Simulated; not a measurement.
# CsAuF6, HSE06: a self-consistent calculation at fixed positions

Program: an electronic-structure code (development build), plane waves with its own PAW datasets. The cell is a known structure type with other elements put in, at an estimated volume. It was generated, and needn't be a real material.

## Input

Lengths are in Å, energies in eV and positions fractional. Keys for the starting density, mixing and convergence are left out.

```yaml
crystal:
  lattice:
    - [3.862349, 2.229929, 2.512722]
    - [-3.862349, 2.229929, 2.512722]
    - [0.0, -4.459858, 2.512722]
  atoms:
    - { symbol: Cs, position: [0.5, 0.5001, 0.5] }
    - { symbol: Au, position: [0.0, 0.0, 0.0] }
    - { symbol: F, position: [0.2787, 0.2787, 0.9493] }
    - { symbol: F, position: [0.9493, 0.2787, 0.2787] }
    - { symbol: F, position: [0.2787, 0.9493, 0.2787] }
    - { symbol: F, position: [0.0507, 0.7213, 0.7213] }
    - { symbol: F, position: [0.7213, 0.7213, 0.0507] }
    - { symbol: F, position: [0.7213, 0.0507, 0.7213] }
kpoints:
  mp_grid: { grid: [2, 2, 2], shift: [0, 0, 0] }
magnetization:
  spin_polarized: false
scf:
  occupations: { method: fermi_dirac, width: 0.0704 }
hamiltonian:
  pseudopotentials: { kind: paw }
  xc: hse06
basis:
  ecutwfc: 420
```

## Result

The hybrid ran on the mesh above. Its free energy and density were then corrected to a 4×4×4 mesh, by adding the change that a PBE run showed between the two meshes.

- Free energy: -23671.0207 eV per cell, -2958.8776 eV per atom (its zero depends on the PAW datasets)
- Valence electrons: 70
- k-points at the start of the run: 6
- Spin: not polarised

Electrons near each atom are the smooth valence density's integral over a sphere (radii in Å: Cs 1.40, Au 1.40, F 0.96). The spheres may overlap, only waves up to 11 Å⁻¹ are summed, and the values aren't ionic charges.

| Atom | Electrons |
|---|---|
| Cs 1 | 6.74 |
| Au 2 | 18.42 |
| F 3 | 6.68 |
| F 4 | 6.68 |
| F 5 | 6.68 |
| F 6 | 6.68 |
| F 7 | 6.68 |
| F 8 | 6.68 |

Long-wave Fourier components of the smooth valence density, as the integral over the cell of the density times exp(-iG·r), in electrons:

| h k l | d, Å | Re | Im |
|---|---|---|---|
| 0 0 1 | 5.004 | 17.0 | 0.00 |
| 1 0 0 | 5.004 | 17.0 | 0.00 |
| 0 1 0 | 5.004 | 17.0 | 0.00 |
| 1 0 -1 | 3.862 | 18.5 | 0.00 |
| 1 -1 0 | 3.862 | 18.5 | 0.00 |
| 0 1 -1 | 3.862 | 18.5 | 0.00 |
| 0 1 1 | 3.284 | 8.16 | 0.00 |
| 1 1 0 | 3.284 | 8.16 | 0.00 |
| 1 0 1 | 3.284 | 8.16 | 0.00 |
| 1 -1 -1 | 3.057 | 20.6 | 0.00 |
| 1 1 -1 | 3.057 | 20.6 | 0.00 |
| 1 -1 1 | 3.057 | 20.6 | 0.00 |
| 1 1 1 | 2.513 | -21.6 | 0.00 |
| 0 0 2 | 2.502 | 0.89 | 0.00 |

This state isn't known to be the ground state.
